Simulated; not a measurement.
# YIr2Ni2, HSE06: a self-consistent calculation at fixed positions

Program: an electronic-structure code (development build), plane waves with its own PAW datasets. The cell is a known structure type with other elements put in, at an estimated volume. It was generated, and needn't be a real material.

## Input

Lengths are in Å, energies in eV and positions fractional. Keys for the starting density, mixing and convergence are left out.

```yaml
crystal:
  lattice:
    - [0.0, 3.929522, 0.0]
    - [3.929522, 0.0, 0.0]
    - [1.964761, 1.964761, -4.805175]
  atoms:
    - { symbol: "Y", position: [0.0, 0.0, 0.0] }
    - { symbol: Ir, position: [0.75, 0.25, 0.5], spin: 1.0 }
    - { symbol: Ir, position: [0.25, 0.75, 0.5], spin: 1.0 }
    - { symbol: Ni, position: [0.375, 0.375, 0.25], spin: 2.0 }
    - { symbol: Ni, position: [0.625, 0.625, 0.75], spin: 2.0 }
kpoints:
  mp_grid: { grid: [3, 3, 2], shift: [0, 0, 0] }
magnetization:
  spin_polarized: true
scf:
  occupations: { method: fermi_dirac }
hamiltonian:
  pseudopotentials: { kind: paw }
  xc: hse06
basis:
  ecutwfc: 420
```

## Result

- Free energy: -39400.8177 eV per cell, -7880.1635 eV per atom (its zero depends on the PAW datasets)
- Energy extrapolated to zero smearing: -39400.8003 eV per cell
- Valence electrons: 81
- k-points at the start of the run: 8
- Spin: collinear
- Total spin moment of the cell: about 3.3 μB

Electrons near each atom are the smooth valence density's integral over a sphere (radii in Å: Y 1.40, Ir 1.40, Ni 1.38). The spheres may overlap, only waves up to 11 Å⁻¹ are summed, and the values aren't ionic charges. The spin moments are the program's own, from other spheres that don't overlap.

| Atom | Electrons | Spin moment, μB |
|---|---|---|
| Y 1 | 8.90 | -0.06 |
| Ir 2 | 16.41 | 0.63 |
| Ir 3 | 16.41 | 0.63 |
| Ni 4 | 18.58 | 1.08 |
| Ni 5 | 18.58 | 1.08 |

Long-wave Fourier components of the smooth valence density, as its integral over the cell times exp(-iG·r), in electrons:

| h k l | d, Å | Re | Im |
|---|---|---|---|
| 0 0 1 | 4.805 | -19.4 | 0.00 |
| 0 1 0 | 3.637 | -14.5 | 0.00 |
| 0 1 1 | 3.637 | -14.5 | 0.00 |
| 1 0 0 | 3.637 | -14.5 | 0.00 |
| 1 0 1 | 3.637 | -14.5 | 0.00 |
| 1 1 1 | 2.779 | 12.5 | 0.00 |
| 1 -1 0 | 2.779 | 12.5 | 0.00 |
| 0 1 2 | 2.483 | 21.4 | 0.00 |
| 0 1 -1 | 2.483 | 21.4 | 0.00 |
| 1 0 2 | 2.483 | 21.4 | 0.00 |
| 1 0 -1 | 2.483 | 21.4 | 0.00 |
| 1 1 0 | 2.405 | 19.2 | 0.00 |
| 1 1 2 | 2.405 | 19.2 | 0.00 |
| 1 -1 1 | 2.405 | 19.2 | 0.00 |

This state isn't known to be the ground state.
